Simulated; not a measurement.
# CeGe, r2SCAN with spin-orbit coupling: a self-consistent calculation at fixed positions

Program: an electronic-structure code (development build), plane waves with its own PAW datasets. The cell is a known structure type with other elements put in, then strained and with its atoms displaced. It was generated, and needn't be a real material.

## Input

Lengths are in Å, energies in eV and positions fractional. Keys for the starting density, mixing and convergence are left out.

```yaml
crystal:
  lattice:
    - [-0.02725, 3.008964, 3.010797]
    - [3.007841, -0.030578, 3.014126]
    - [3.037899, 3.04235, -0.060637]
  atoms:
    - { symbol: Ce, position: [0.962233, 0.051846, 0.01131], spin: 1, spin_axis: [0.70652, 0.70755, -0.0141] }
    - { symbol: Ge, position: [0.594395, 0.521034, 0.464782] }
kpoints:
  mp_grid: { grid: [5, 5, 5], shift: [0.5, 0.5, 0.5] }
magnetization:
  noncollinear: true
  spin_orbit: true
scf:
  occupations: { method: gaussian, width: 0.154 }
hamiltonian:
  pseudopotentials: { kind: paw_fr }
  xc: r2scan
basis:
  ecutwfc: 500
```

## Result

- Free energy: -10876.3968 eV per cell, -5438.1984 eV per atom (its zero depends on the PAW datasets)
- Energy extrapolated to zero smearing: -10876.3934 eV per cell
- Valence electrons: 26
- k-points at the start of the run: 125
- Spin: spinor wavefunctions, with every site's spin moment under 0.01 μB

Electrons near each atom are the smooth valence density's integral over a sphere (radii in Å: Ce 1.40, Ge 1.40). The spheres may overlap, only waves up to 11 Å⁻¹ are summed, and the values aren't ionic charges.

| Atom | Electrons |
|---|---|
| Ce 1 | 9.26 |
| Ge 2 | 13.12 |

Long-wave Fourier components of the smooth valence density, as the integral over the cell of the density times exp(-iG·r), in electrons:

| h k l | d, Å | Re | Im |
|---|---|---|---|
| 0 0 1 | 3.558 | -4.65 | -2.78 |
| 0 1 0 | 3.511 | -5.13 | -0.44 |
| 1 0 0 | 3.506 | -3.28 | 7.35 |
| 1 1 1 | 3.465 | -3.70 | 4.22 |
| 1 1 0 | 3.042 | 11.9 | -6.96 |
| 1 0 1 | 3.040 | 13.6 | -2.85 |
| 0 1 1 | 3.036 | 14.0 | -0.85 |
| 0 1 -1 | 2.173 | 9.23 | -3.19 |
| 1 0 -1 | 2.169 | 7.26 | -4.96 |
| 1 1 2 | 2.149 | 9.29 | -2.59 |
| 1 -1 0 | 2.148 | 8.54 | -2.32 |
| 1 2 1 | 2.129 | 7.81 | -5.40 |
| 2 1 1 | 2.128 | 5.39 | -6.60 |
| 1 1 -1 | 1.854 | -2.93 | 5.48 |

This state isn't known to be the ground state. An open f shell has many self-consistent states, and a run often ends in a higher one.
